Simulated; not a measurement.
# Se4O8, a composed functional: a self-consistent calculation at fixed positions

Program: an electronic-structure code (development build), plane waves with its own PAW datasets. The cell is a known structure type with other elements put in, then strained and with its atoms displaced. It was generated, and needn't be a real material.

## Input

Lengths are in Å, energies in eV and positions fractional. Keys for the starting density, mixing and convergence are left out.

```yaml
crystal:
  lattice:
    - [4.610532, 0.010818, 0.017203]
    - [0.010818, 4.643593, -0.028468]
    - [0.027242, -0.04508, 7.297235]
  atoms:
    - { symbol: Se, position: [0.040646, 0.037774, 0.993864] }
    - { symbol: Se, position: [0.47341, 0.531271, 0.255769] }
    - { symbol: Se, position: [0.973909, 0.974292, 0.501711] }
    - { symbol: Se, position: [0.526251, 0.457534, 0.744044] }
    - { symbol: O, position: [0.177932, 0.215113, 0.217776] }
    - { symbol: O, position: [0.254585, 0.687915, 0.460151] }
    - { symbol: O, position: [0.790878, 0.756131, 0.704073] }
    - { symbol: O, position: [0.72656, 0.329275, 0.965714] }
    - { symbol: O, position: [0.680668, 0.277669, 0.543105] }
    - { symbol: O, position: [0.782555, 0.830141, 0.283045] }
    - { symbol: O, position: [0.322519, 0.720654, 0.016683] }
    - { symbol: O, position: [0.217998, 0.178562, 0.791207] }
kpoints:
  mp_grid: { grid: [4, 4, 3], shift: [0.5, 0.0, 0.0] }
magnetization:
  spin_polarized: false
scf:
  occupations: { method: fermi_dirac }
  lower_state_search: "off"
hamiltonian:
  pseudopotentials: { kind: paw }
  xc:
    exchange: { pbe: { weight: 1.0, kappa: 1.246, mu: 0.1809 } }
    correlation: pbe
basis:
  ecutwfc: 420
```

## Result

- Free energy: -26314.9722 eV per cell, -2192.9143 eV per atom (its zero depends on the PAW datasets)
- Energy extrapolated to zero smearing: -26314.9715 eV per cell
- Valence electrons: 112
- k-points at the start of the run: 24
- Spin: not polarised

Electrons near each atom are the smooth valence density's integral over a sphere (radii in Å: Se 1.40, O 0.95). The spheres may overlap, only waves up to 11 Å⁻¹ are summed, and the values aren't ionic charges.

| Atom | Electrons |
|---|---|
| Se 1 | 15.43 |
| Se 2 | 14.97 |
| Se 3 | 15.31 |
| Se 4 | 15.57 |
| O 5 | 5.58 |
| O 6 | 5.65 |
| O 7 | 5.63 |
| O 8 | 5.58 |
| O 9 | 5.68 |
| O 10 | 5.58 |
| O 11 | 5.54 |
| O 12 | 5.68 |

Long-wave Fourier components of the smooth valence density, as its integral over the cell times exp(-iG·r), in electrons:

| h k l | d, Å | Re | Im |
|---|---|---|---|
| 0 0 1 | 7.297 | -1.00 | 1.27 |
| 0 1 0 | 4.643 | -0.05 | -1.57 |
| 1 0 0 | 4.610 | 0.07 | -0.80 |
| 0 1 -1 | 3.939 | -8.27 | -7.78 |
| 1 0 1 | 3.911 | -7.34 | -9.55 |
| 0 1 1 | 3.896 | 8.91 | -8.88 |
| 1 0 -1 | 3.884 | 7.41 | -7.84 |
| 0 0 2 | 3.648 | 0.43 | 1.27 |
| 1 1 0 | 3.279 | 44.7 | -2.20 |
| 1 -1 0 | 3.264 | 45.0 | -1.34 |
| 1 -1 1 | 2.995 | 13.7 | 0.34 |
| 1 1 -1 | 2.995 | -1.54 | -15.8 |
| 1 1 1 | 2.987 | -0.49 | -15.4 |
| 1 -1 -1 | 2.964 | -14.5 | 0.60 |

This state isn't known to be the ground state.
